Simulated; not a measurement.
# MnS, a composed functional: a self-consistent calculation at fixed positions

Program: an electronic-structure code (development build), plane waves with its own PAW datasets. The cell is a known structure type with other elements put in, at an estimated volume. It was generated, and needn't be a real material.

## Input

Lengths are in Å, energies in eV and positions fractional. Keys for the starting density, mixing and convergence are left out.

```yaml
crystal:
  lattice:
    - [0.0, 2.665227, 2.665227]
    - [2.665227, 0.0, 2.665227]
    - [2.665227, 2.665227, 0.0]
  atoms:
    - { symbol: Mn, position: [0.0, 0.0, 0.0], spin: 4.5 }
    - { symbol: S, position: [0.25, 0.25, 0.25], spin: 0.0 }
kpoints:
  mp_grid: { grid: [6, 6, 6], shift: [0, 0, 0] }
magnetization:
  spin_polarized: true
scf:
  occupations: { method: fermi_dirac }
hamiltonian:
  pseudopotentials: { kind: paw }
  xc:
    exchange: pbe
    correlation: pbe
    exx: { coeff: 0.404, omega: 0.22 }
basis:
  ecutwfc: 420
```

## Result

- Free energy: -4803.2059 eV per cell, -2401.6029 eV per atom (its zero depends on the PAW datasets)
- Energy extrapolated to zero smearing: -4803.2059 eV per cell
- Valence electrons: 21
- k-points at the start of the run: 16
- Spin: collinear
- Total spin moment of the cell: about 5.0 μB

Electrons near each atom are the smooth valence density's integral over a sphere (radii in Å: Mn 1.40, S 1.32). The spheres may overlap, only waves up to 11 Å⁻¹ are summed, and the values aren't ionic charges. The spin moments are the program's own, from other spheres that don't overlap.

| Atom | Electrons | Spin moment, μB |
|---|---|---|
| Mn 1 | 14.38 | 4.29 |
| S 2 | 5.73 | 0.08 |

Long-wave Fourier components of the smooth valence density, as its integral over the cell times exp(-iG·r), in electrons:

| h k l | d, Å | Re | Im |
|---|---|---|---|
| 0 0 1 | 3.078 | 10.5 | -2.86 |
| 0 1 0 | 3.078 | 10.5 | -2.86 |
| 1 0 0 | 3.078 | 10.5 | -2.86 |
| 1 1 1 | 3.078 | 10.5 | 2.86 |
| 0 1 1 | 2.665 | 7.48 | 0.00 |
| 1 0 1 | 2.665 | 7.48 | 0.00 |
| 1 1 0 | 2.665 | 7.48 | 0.00 |
| 0 1 -1 | 1.885 | 7.70 | 0.00 |
| 1 0 -1 | 1.885 | 7.70 | 0.00 |
| 1 1 2 | 1.885 | 7.70 | 0.00 |
| 1 2 1 | 1.885 | 7.70 | 0.00 |
| 1 -1 0 | 1.885 | 7.70 | 0.00 |
| 2 1 1 | 1.885 | 7.70 | 0.00 |
| 1 1 -1 | 1.607 | 5.84 | -0.06 |

This state isn't known to be the ground state.
